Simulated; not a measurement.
# SrFe2P2, RPBE: a self-consistent calculation at fixed positions

Program: an electronic-structure code (development build), plane waves with its own PAW datasets. The cell is a known structure type with other elements put in, at an estimated volume. It was generated, and needn't be a real material.

## Input

Lengths are in Å, energies in eV and positions fractional. Keys for the starting density, mixing and convergence are left out.

```yaml
crystal:
  lattice:
    - [0.0, 3.835182, 0.0]
    - [3.835182, 0.0, 0.0]
    - [1.917591, 1.917591, -6.041807]
  atoms:
    - { symbol: Sr, position: [0.0, 0.0, 0.0] }
    - { symbol: Fe, position: [0.25, 0.75, 0.5] }
    - { symbol: Fe, position: [0.75, 0.25, 0.5] }
    - { symbol: P, position: [0.36, 0.36, 0.28] }
    - { symbol: P, position: [0.64, 0.64, 0.72] }
kpoints:
  mp_grid: { grid: [5, 5, 3], shift: [0.5, 0.5, 0.5] }
magnetization:
  spin_polarized: false
scf:
  occupations: { method: gaussian, width: 0.0827 }
  lower_state_search: "off"
hamiltonian:
  pseudopotentials: { kind: paw }
  xc: rpbe
basis:
  ecutwfc: 420
```

## Result

- Free energy: -14042.7453 eV per cell, -2808.5491 eV per atom (its zero depends on the PAW datasets)
- Energy extrapolated to zero smearing: -14042.7352 eV per cell
- Valence electrons: 52
- k-points at the start of the run: 24
- Spin: not polarised

Electrons near each atom are the smooth valence density's integral over a sphere (radii in Å: Sr 1.40, Fe 1.40, P 1.39). The spheres may overlap, only waves up to 11 Å⁻¹ are summed, and the values aren't ionic charges.

| Atom | Electrons |
|---|---|
| Sr 1 | 8.05 |
| Fe 2 | 15.96 |
| Fe 3 | 15.96 |
| P 4 | 4.78 |
| P 5 | 4.78 |

Long-wave Fourier components of the smooth valence density, as its integral over the cell times exp(-iG·r), in electrons:

| h k l | d, Å | Re | Im |
|---|---|---|---|
| 0 0 1 | 6.042 | -22.9 | 0.00 |
| 0 1 0 | 3.655 | 2.43 | 0.00 |
| 0 1 1 | 3.655 | 2.43 | 0.00 |
| 1 0 0 | 3.655 | 2.43 | 0.00 |
| 1 0 1 | 3.655 | 2.43 | 0.00 |
| 0 0 2 | 3.021 | 24.1 | 0.00 |
| 0 1 2 | 2.777 | 6.72 | 0.00 |
| 0 1 -1 | 2.777 | 6.72 | 0.00 |
| 1 0 2 | 2.777 | 6.72 | 0.00 |
| 1 0 -1 | 2.777 | 6.72 | 0.00 |
| 1 1 1 | 2.712 | -14.6 | 0.00 |
| 1 -1 0 | 2.712 | -14.6 | 0.00 |
| 1 1 0 | 2.474 | 23.4 | 0.00 |
| 1 1 2 | 2.474 | 23.4 | 0.00 |

This state isn't known to be the ground state.
